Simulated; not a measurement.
# Ce2Pt6, r2SCAN: a self-consistent calculation at fixed positions

Program: an electronic-structure code (development build), plane waves with its own PAW datasets. The cell is strained, with displaced atoms. It was generated, and needn't be a real material.

## Input

Lengths are in Å, energies in eV and positions fractional. Keys for the starting density, mixing and convergence are left out.

```yaml
crystal:
  lattice:
    - [7.764878, 0.056496, 0.107449]
    - [0.028248, 4.094335, -0.097901]
    - [0.053725, -0.097901, 4.146394]
  atoms:
    - { symbol: Ce, position: [0.004907, 0.97723, 0.024245] }
    - { symbol: Ce, position: [0.496667, 0.986238, 0.002532] }
    - { symbol: Pt, position: [0.0033, 0.527246, 0.5308] }
    - { symbol: Pt, position: [0.502444, 0.476669, 0.514992] }
    - { symbol: Pt, position: [0.258246, 0.004666, 0.506108] }
    - { symbol: Pt, position: [0.758275, 0.988414, 0.51903] }
    - { symbol: Pt, position: [0.243355, 0.481852, 0.013609] }
    - { symbol: Pt, position: [0.745378, 0.499217, 0.009829] }
kpoints:
  mp_grid: { grid: [3, 5, 4], shift: [0.0, 0.5, 0.0] }
magnetization:
  spin_polarized: false
scf:
  occupations: { method: fermi_dirac }
  lower_state_search: standard
hamiltonian:
  pseudopotentials: { kind: paw }
  xc: r2scan
basis:
  ecutwfc: 500
```

## Result

- Free energy: -88407.1201 eV per cell, -11050.8900 eV per atom (its zero depends on the PAW datasets)
- Energy extrapolated to zero smearing: -88407.0383 eV per cell
- Valence electrons: 132
- k-points at the start of the run: 31
- Spin: not polarised

Electrons near each atom are the smooth valence density's integral over a sphere (radii in Å: Ce 1.40, Pt 1.40). The spheres may overlap, only waves up to 11 Å⁻¹ are summed, and the values aren't ionic charges.

| Atom | Electrons |
|---|---|
| Ce 1 | 9.73 |
| Ce 2 | 9.70 |
| Pt 3 | 17.23 |
| Pt 4 | 17.20 |
| Pt 5 | 17.25 |
| Pt 6 | 17.21 |
| Pt 7 | 17.25 |
| Pt 8 | 17.20 |

Long-wave Fourier components of the smooth valence density, as its integral over the cell times exp(-iG·r), in electrons:

| h k l | d, Å | Re | Im |
|---|---|---|---|
| 1 0 0 | 7.762 | 0.21 | -0.60 |
| 0 0 1 | 4.142 | -13.1 | 2.89 |
| 0 1 0 | 4.090 | -13.0 | 0.92 |
| 2 0 0 | 3.881 | -13.1 | -0.21 |
| 1 0 1 | 3.696 | -1.05 | 0.31 |
| 1 1 0 | 3.642 | -2.70 | 4.04 |
| 1 0 -1 | 3.613 | 1.60 | -0.59 |
| 1 -1 0 | 3.596 | 2.40 | -4.72 |
| 0 1 -1 | 2.982 | -12.8 | -0.44 |
| 2 0 1 | 2.871 | -12.6 | -0.79 |
| 0 1 1 | 2.843 | -13.2 | -1.42 |
| 2 1 0 | 2.837 | -12.3 | 6.25 |
| 2 -1 0 | 2.795 | -12.1 | 2.27 |
| 2 0 -1 | 2.794 | -12.1 | -5.08 |

This state isn't known to be the ground state.
